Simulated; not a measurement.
# GeMn, a composed functional +U: a self-consistent calculation at fixed positions

Program: an electronic-structure code (development build), plane waves with its own PAW datasets. The system is an isolated atom, molecule or cluster in a periodic box.

## Input

Lengths are in Å, energies in eV and positions fractional. Keys for the starting density, mixing and convergence are left out.

```yaml
crystal:
  lattice:
    - [13.08345, 0.0, 0.0]
    - [0.0, 13.298889, 0.0]
    - [0.0, 0.0, 13.078639]
  atoms:
    - { symbol: Ge, position: [0.293128, 0.0772, 0.526547] }
    - { symbol: Mn, position: [0.206743, 0.853405, 0.636721] }
kpoints:
  mp_grid: { grid: [1, 1, 1], shift: [0.0, 0.0, 0.0] }
magnetization:
  spin_polarized: false
scf:
  occupations: { method: gaussian, width: 0.0229 }
  lower_state_search: "off"
hamiltonian:
  pseudopotentials: { kind: paw }
  xc:
    exchange: { pbe: { weight: 1.0, kappa: 0.493, mu: 0.2165 } }
    correlation: pbesol
  hubbard:
    projectors: all-electron-ortho-atomic
    sites: [{ species: Mn, l: d, u_eff: 4.62 }]
basis:
  ecutwfc: 420
```

## Result

- Free energy: -8177.5991 eV per cell, -4088.7996 eV per atom (its zero depends on the PAW datasets)
- Energy extrapolated to zero smearing: -8177.5888 eV per cell
- Valence electrons: 29
- k-points at the start of the run: 1
- Spin: not polarised

Electrons near each atom are the smooth valence density's integral over a sphere (radii in Å: Ge 1.40, Mn 1.40). The spheres may overlap, only waves up to 11 Å⁻¹ are summed, and the values aren't ionic charges.

| Atom | Electrons |
|---|---|
| Ge 1 | 12.29 |
| Mn 2 | 13.78 |

Eigenvalues of the Hubbard occupation matrices (for one spin):

- Mn 2 3d: 0.00 0.00 0.98 0.98 0.99

Long-wave Fourier components of the smooth valence density, as its integral over the cell times exp(-iG·r), in electrons:

| h k l | d, Å | Re | Im |
|---|---|---|---|
| 0 1 0 | 13.299 | 21.0 | 5.30 |
| 1 0 0 | 13.083 | 0.27 | -27.2 |
| 0 0 1 | 13.079 | -23.0 | 13.3 |
| 1 1 0 | 9.327 | 4.20 | -15.0 |
| 1 -1 0 | 9.327 | -5.81 | -24.4 |
| 0 1 1 | 9.325 | -24.8 | 7.19 |
| 0 1 -1 | 9.325 | -9.71 | -9.91 |
| 1 0 1 | 9.250 | 13.5 | 23.9 |
| 1 0 -1 | 9.250 | -11.5 | 19.3 |
| 1 1 1 | 7.594 | 5.78 | 21.0 |
| 1 1 -1 | 7.594 | -5.33 | 4.38 |
| 1 -1 1 | 7.594 | 13.4 | 13.9 |
| 1 -1 -1 | 7.594 | -7.73 | 25.7 |
| 0 2 0 | 6.649 | 3.61 | 2.86 |

This state isn't known to be the ground state.
